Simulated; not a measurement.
# BeFe, a composed functional: a self-consistent calculation at fixed positions

Program: an electronic-structure code (development build), plane waves with its own PAW datasets. The cell is a known structure type with other elements put in, at an estimated volume. It was generated, and needn't be a real material.

## Input

Lengths are in Å, energies in eV and positions fractional. Keys for the starting density, mixing and convergence are left out.

```yaml
crystal:
  lattice:
    - [0.0, 2.105804, 2.105804]
    - [2.105804, 0.0, 2.105804]
    - [2.105804, 2.105804, 0.0]
  atoms:
    - { symbol: Be, position: [0.0, 0.0, 0.0] }
    - { symbol: Fe, position: [0.25, 0.25, 0.25] }
kpoints:
  mp_grid: { grid: [5, 5, 5], shift: [0, 0, 0] }
magnetization:
  spin_polarized: false
scf:
  occupations: { method: fermi_dirac }
hamiltonian:
  pseudopotentials: { kind: paw }
  xc: { preset: r2scan0, exx: 0.077 }
basis:
  ecutwfc: 500
```

## Result

The hybrid ran on the mesh above. Its free energy and density were then corrected to a 7×7×7 mesh, by adding the change that an r2SCAN run showed between the two meshes.

- Free energy: -4573.0307 eV per cell, -2286.5154 eV per atom (its zero depends on the PAW datasets)
- Valence electrons: 18
- k-points at the start of the run: 10
- Spin: not polarised

Electrons near each atom are the smooth valence density's integral over a sphere (radii in Å: Be 1.31, Fe 1.40). The spheres may overlap, only waves up to 11 Å⁻¹ are summed, and the values aren't ionic charges.

| Atom | Electrons |
|---|---|
| Be 1 | 4.43 |
| Fe 2 | 16.36 |

Long-wave Fourier components of the smooth valence density, as its integral over the cell times exp(-iG·r), in electrons:

| h k l | d, Å | Re | Im |
|---|---|---|---|
| 0 0 1 | 2.432 | 0.34 | -9.98 |
| 0 1 0 | 2.432 | 0.34 | -9.98 |
| 1 0 0 | 2.432 | 0.34 | -9.98 |
| 1 1 1 | 2.432 | 0.34 | 9.98 |
| 0 1 1 | 2.106 | -8.71 | 0.00 |
| 1 0 1 | 2.106 | -8.71 | 0.00 |
| 1 1 0 | 2.106 | -8.71 | 0.00 |
| 0 1 -1 | 1.489 | 5.86 | 0.00 |
| 1 0 -1 | 1.489 | 5.86 | 0.00 |
| 1 1 2 | 1.489 | 5.86 | 0.00 |
| 1 2 1 | 1.489 | 5.86 | 0.00 |
| 1 -1 0 | 1.489 | 5.86 | 0.00 |
| 2 1 1 | 1.489 | 5.86 | 0.00 |
| 1 1 -1 | 1.270 | -0.11 | -4.45 |

This state isn't known to be the ground state.
